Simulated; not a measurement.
# Au2Mg2W3Pd3, PBE: a self-consistent calculation at fixed positions

Program: an electronic-structure code (development build), plane waves with its own PAW datasets. The cell is a stack of two films. It was generated, and needn't be a real material.

## Input

Lengths are in Å, energies in eV and positions fractional. Keys for the starting density, mixing and convergence are left out.

```yaml
crystal:
  lattice:
    - [3.30587, -0.00317, -0.004374]
    - [0.00317, -3.302605, 0.001581]
    - [-0.01886, -0.006816, 14.231502]
  atoms:
    - { symbol: Au, position: [0.966011, 0.623558, 0.173545] }
    - { symbol: Au, position: [0.975612, 0.62023, 0.403697] }
    - { symbol: Mg, position: [0.505895, 0.138764, 0.059474] }
    - { symbol: Mg, position: [0.505038, 0.128131, 0.285618] }
    - { symbol: W, position: [0.079944, 0.867345, 0.560303] }
    - { symbol: W, position: [0.588309, 0.344559, 0.731623] }
    - { symbol: W, position: [0.095337, 0.844643, 0.896477] }
    - { symbol: Pd, position: [0.576637, 0.365662, 0.563188] }
    - { symbol: Pd, position: [0.085933, 0.862203, 0.729759] }
    - { symbol: Pd, position: [0.599677, 0.343133, 0.894135] }
kpoints:
  mp_grid: { grid: [5, 5, 2], shift: [0.5, 0.0, 0.0] }
magnetization:
  spin_polarized: false
scf:
  occupations: { method: gaussian, width: 0.0174 }
  lower_state_search: "off"
hamiltonian:
  pseudopotentials: { kind: paw }
  xc: pbe
basis:
  ecutwfc: 420
```

## Result

- Free energy: -82205.5336 eV per cell, -8220.5534 eV per atom (its zero depends on the PAW datasets)
- Energy extrapolated to zero smearing: -82205.5331 eV per cell
- Valence electrons: 154
- k-points at the start of the run: 26
- Spin: not polarised

Electrons near each atom are the smooth valence density's integral over a sphere (radii in Å: Au 1.40, Mg 1.40, W 1.40, Pd 1.40). The spheres may overlap, only waves up to 11 Å⁻¹ are summed, and the values aren't ionic charges.

| Atom | Electrons |
|---|---|
| Au 1 | 17.88 |
| Au 2 | 18.02 |
| Mg 3 | 9.15 |
| Mg 4 | 9.04 |
| W 5 | 13.31 |
| W 6 | 13.39 |
| W 7 | 13.18 |
| Pd 8 | 18.47 |
| Pd 9 | 18.72 |
| Pd 10 | 18.59 |

Long-wave Fourier components of the smooth valence density, as its integral over the cell times exp(-iG·r), in electrons:

| h k l | d, Å | Re | Im |
|---|---|---|---|
| 0 0 1 | 14.232 | -7.73 | 21.7 |
| 0 0 2 | 7.116 | -5.58 | 0.43 |
| 0 0 3 | 4.744 | -13.6 | 9.06 |
| 0 0 4 | 3.558 | -8.93 | 6.82 |
| 1 0 0 | 3.306 | 6.63 | 7.61 |
| 0 1 0 | 3.303 | -9.97 | 2.39 |
| 1 0 -1 | 3.222 | -12.6 | 8.62 |
| 1 0 1 | 3.218 | -5.89 | -7.44 |
| 0 1 1 | 3.218 | 13.2 | -0.13 |
| 0 1 -1 | 3.216 | 0.49 | -14.4 |
| 1 0 -2 | 3.001 | -6.66 | 1.17 |
| 0 1 2 | 2.997 | -5.19 | -9.86 |
| 1 0 2 | 2.995 | -9.36 | 4.64 |
| 0 1 -2 | 2.995 | -4.46 | -3.55 |

This state isn't known to be the ground state.
